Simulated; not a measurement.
# S4Fe2K2, RPBE: a self-consistent calculation at fixed positions

Program: an electronic-structure code (development build), plane waves with its own PAW datasets. The cell is strained, with displaced atoms. It was generated, and needn't be a real material.

## Input

Lengths are in Å, energies in eV and positions fractional. Keys for the starting density, mixing and convergence are left out.

```yaml
crystal:
  lattice:
    - [3.592746, 5.696956, -0.025162]
    - [3.465693, -5.617548, -0.016042]
    - [2.098122, 0.02731, -4.928713]
  atoms:
    - { symbol: S, position: [0.303774, 0.091254, 0.891204] }
    - { symbol: S, position: [0.920984, 0.690498, 0.587089] }
    - { symbol: S, position: [0.689364, 0.916007, 0.113064] }
    - { symbol: S, position: [0.068415, 0.293359, 0.414826] }
    - { symbol: Fe, position: [0.977912, 0.002833, 0.745052] }
    - { symbol: Fe, position: [0.997594, 0.972617, 0.256194] }
    - { symbol: K, position: [0.349463, 0.639589, 0.748727] }
    - { symbol: K, position: [0.643082, 0.353498, 0.24651] }
kpoints:
  mp_grid: { grid: [3, 3, 4], shift: [0.5, 0.5, 0.5] }
magnetization:
  spin_polarized: false
scf:
  occupations: { method: cold, width: 0.0354 }
  lower_state_search: "off"
hamiltonian:
  pseudopotentials: { kind: paw }
  xc: rpbe
basis:
  ecutwfc: 420
```

## Result

- Free energy: -15682.0900 eV per cell, -1960.2612 eV per atom (its zero depends on the PAW datasets)
- Energy extrapolated to zero smearing: -15682.0897 eV per cell
- Valence electrons: 74
- k-points at the start of the run: 18
- Spin: not polarised

Electrons near each atom are the smooth valence density's integral over a sphere (radii in Å: S 1.32, Fe 1.40, K 1.40). The spheres may overlap, only waves up to 11 Å⁻¹ are summed, and the values aren't ionic charges.

| Atom | Electrons |
|---|---|
| S 1 | 5.32 |
| S 2 | 5.44 |
| S 3 | 5.36 |
| S 4 | 5.42 |
| Fe 5 | 16.08 |
| Fe 6 | 16.12 |
| K 7 | 7.82 |
| K 8 | 7.82 |

Long-wave Fourier components of the smooth valence density, as its integral over the cell times exp(-iG·r), in electrons:

| h k l | d, Å | Re | Im |
|---|---|---|---|
| 1 0 0 | 5.670 | 24.9 | 2.20 |
| 1 -1 0 | 5.656 | 27.9 | 0.04 |
| 0 1 0 | 5.573 | 24.5 | 1.64 |
| 0 0 1 | 4.916 | -1.66 | -0.04 |
| 1 0 1 | 4.589 | 2.24 | -0.01 |
| 0 1 1 | 4.532 | -2.19 | -0.64 |
| 1 -1 1 | 3.713 | -8.12 | -0.08 |
| 1 -1 -1 | 3.708 | 6.64 | -0.30 |
| 1 1 1 | 3.393 | -0.05 | 0.12 |
| 2 -1 0 | 3.288 | 30.7 | 1.70 |
| 1 1 0 | 3.239 | 25.4 | 3.77 |
| 1 -2 0 | 3.231 | 30.7 | -1.30 |
| 1 0 -1 | 3.203 | -16.2 | -0.33 |
| 0 1 -1 | 3.187 | 11.4 | 0.04 |

This state isn't known to be the ground state.
